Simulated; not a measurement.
# Ti2Bi2Sr, r2SCAN with spin-orbit coupling: a self-consistent calculation at fixed positions

Program: an electronic-structure code (development build), plane waves with its own PAW datasets. The cell is a known structure type with other elements put in, at an estimated volume. It was generated, and needn't be a real material.

## Input

Lengths are in Å, energies in eV and positions fractional. Keys for the starting density, mixing and convergence are left out.

```yaml
crystal:
  lattice:
    - [2.402416, 4.161106, 0.0]
    - [-2.402416, 4.161106, 0.0]
    - [0.0, 0.0, 7.801503]
  atoms:
    - { symbol: Ti, position: [0.3333, 0.3334, 0.6299], spin: 1, spin_axis: [0.0, 0.0, 1.0] }
    - { symbol: Ti, position: [0.6667, 0.6666, 0.3701], spin: 1, spin_axis: [0.0, 0.0, 1.0] }
    - { symbol: Bi, position: [0.3333, 0.3334, 0.2422] }
    - { symbol: Bi, position: [0.6667, 0.6666, 0.7578] }
    - { symbol: Sr, position: [0.0, 0.0, 0.0] }
kpoints:
  mp_grid: { grid: [4, 4, 3], shift: [0.0, 0.0, 0.0] }
magnetization:
  noncollinear: true
  spin_orbit: true
scf:
  occupations: { method: cold, width: 0.0195 }
hamiltonian:
  pseudopotentials: { kind: paw_fr }
  xc: r2scan
basis:
  ecutwfc: 500
```

## Result

- Free energy: -33314.3208 eV per cell, -6662.8642 eV per atom (its zero depends on the PAW datasets)
- Energy extrapolated to zero smearing: -33314.3207 eV per cell
- Valence electrons: 64
- k-points at the start of the run: 17
- Spin: spinor wavefunctions
- Total spin moment of the cell: about (0.0, 0.0, 4.0) μB

Electrons near each atom are the smooth valence density's integral over a sphere (radii in Å: Ti 1.40, Bi 1.40, Sr 1.40). The spheres may overlap, only waves up to 11 Å⁻¹ are summed, and the values aren't ionic charges. The spin moments are the program's own, under a smooth weight round each atom that overlaps its neighbours', so an atom can show some of a neighbour's spin and they needn't add up to the total.

| Atom | Electrons | Spin moment (x, y, z), μB |
|---|---|---|
| Ti 1 | 10.55 | 0.00, 0.00, 1.40 |
| Ti 2 | 10.55 | 0.00, 0.00, 1.40 |
| Bi 3 | 13.12 | 0.00, 0.00, -0.05 |
| Bi 4 | 13.12 | 0.00, 0.00, -0.05 |
| Sr 5 | 8.03 | 0.00, 0.00, 0.02 |

Long-wave Fourier components of the smooth valence density, as its integral over the cell times exp(-iG·r), in electrons:

| h k l | d, Å | Re | Im |
|---|---|---|---|
| 0 0 1 | 7.801 | -5.08 | 0.00 |
| 0 1 0 | 4.161 | -13.3 | 0.00 |
| 1 1 0 | 4.161 | -13.2 | 0.00 |
| 1 0 0 | 4.161 | -13.2 | 0.00 |
| 0 0 2 | 3.901 | -15.3 | 0.00 |
| 0 1 1 | 3.671 | 4.69 | 0.00 |
| 0 1 -1 | 3.671 | 17.1 | 0.00 |
| 1 1 1 | 3.671 | 17.1 | 0.00 |
| 1 1 -1 | 3.671 | 4.68 | 0.00 |
| 1 0 1 | 3.671 | 4.68 | 0.00 |
| 1 0 -1 | 3.671 | 17.1 | 0.00 |
| 0 1 2 | 2.846 | -1.12 | 0.00 |
| 0 1 -2 | 2.846 | 25.5 | 0.00 |
| 1 0 2 | 2.846 | -1.14 | 0.00 |

This state isn't known to be the ground state.
